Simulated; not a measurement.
# Mg2Mn2Te2, r2SCANh: a self-consistent calculation at fixed positions

Program: an electronic-structure code (development build), plane waves with its own PAW datasets. The cell is a known structure type with other elements put in, at an estimated volume. It was generated, and needn't be a real material.

## Input

Lengths are in Å, energies in eV and positions fractional. Keys for the starting density, mixing and convergence are left out.

```yaml
crystal:
  lattice:
    - [4.378691, 0.0, 0.0]
    - [0.0, 4.378691, 0.0]
    - [0.0, 0.0, 7.23705]
  atoms:
    - { symbol: Mg, position: [0.0, 0.5, 0.165] }
    - { symbol: Mg, position: [0.5, 0.0, 0.835] }
    - { symbol: Mn, position: [0.0, 0.0, 0.0], spin: 4.5 }
    - { symbol: Mn, position: [0.5, 0.5, 0.0], spin: 4.5 }
    - { symbol: Te, position: [0.0, 0.5, 0.742] }
    - { symbol: Te, position: [0.5, 0.0, 0.258] }
kpoints:
  mp_grid: { grid: [3, 3, 2], shift: [0, 0, 0] }
magnetization:
  spin_polarized: true
scf:
  occupations: { method: fermi_dirac }
hamiltonian:
  pseudopotentials: { kind: paw }
  xc: r2scanh
basis:
  ecutwfc: 500
```

## Result

The hybrid ran on the mesh above. Its free energy and density were then corrected to a 4×4×3 mesh, by adding the change that an r2SCAN run showed between the two meshes.

- Free energy: -25648.1275 eV per cell, -4274.6879 eV per atom (its zero depends on the PAW datasets)
- Valence electrons: 82
- k-points at the start of the run: 6
- Spin: collinear
- Total spin moment of the cell: about 6.0 μB

Electrons near each atom are the smooth valence density's integral over a sphere (radii in Å: Mg 1.40, Mn 1.40, Te 1.40). The spheres may overlap, only waves up to 11 Å⁻¹ are summed, and the values aren't ionic charges. The spin moments are the program's own, from other spheres that don't overlap.

| Atom | Electrons | Spin moment, μB |
|---|---|---|
| Mg 1 | 9.22 | -0.11 |
| Mg 2 | 9.22 | -0.11 |
| Mn 3 | 14.48 | 3.36 |
| Mn 4 | 14.48 | 3.36 |
| Te 5 | 14.12 | -0.02 |
| Te 6 | 14.12 | -0.02 |

Long-wave Fourier components of the smooth valence density, as its integral over the cell times exp(-iG·r), in electrons:

| h k l | d, Å | Re | Im |
|---|---|---|---|
| 0 0 1 | 7.237 | 35.9 | 0.00 |
| 0 1 1 | 3.746 | 0.00 | -8.94 |
| 0 1 -1 | 3.746 | 0.00 | 8.94 |
| 1 0 1 | 3.746 | 0.00 | 8.94 |
| 1 0 -1 | 3.746 | 0.00 | -8.94 |
| 0 0 2 | 3.619 | -5.54 | 0.00 |
| 1 1 0 | 3.096 | -12.3 | 0.00 |
| 1 -1 0 | 3.096 | -12.3 | 0.00 |
| 1 1 1 | 2.847 | 13.9 | 0.00 |
| 1 1 -1 | 2.847 | 13.9 | 0.00 |
| 1 -1 1 | 2.847 | 13.9 | 0.00 |
| 1 -1 -1 | 2.847 | 13.9 | 0.00 |
| 0 1 2 | 2.789 | 0.00 | 14.0 |
| 0 1 -2 | 2.789 | 0.00 | -14.0 |

This state isn't known to be the ground state.
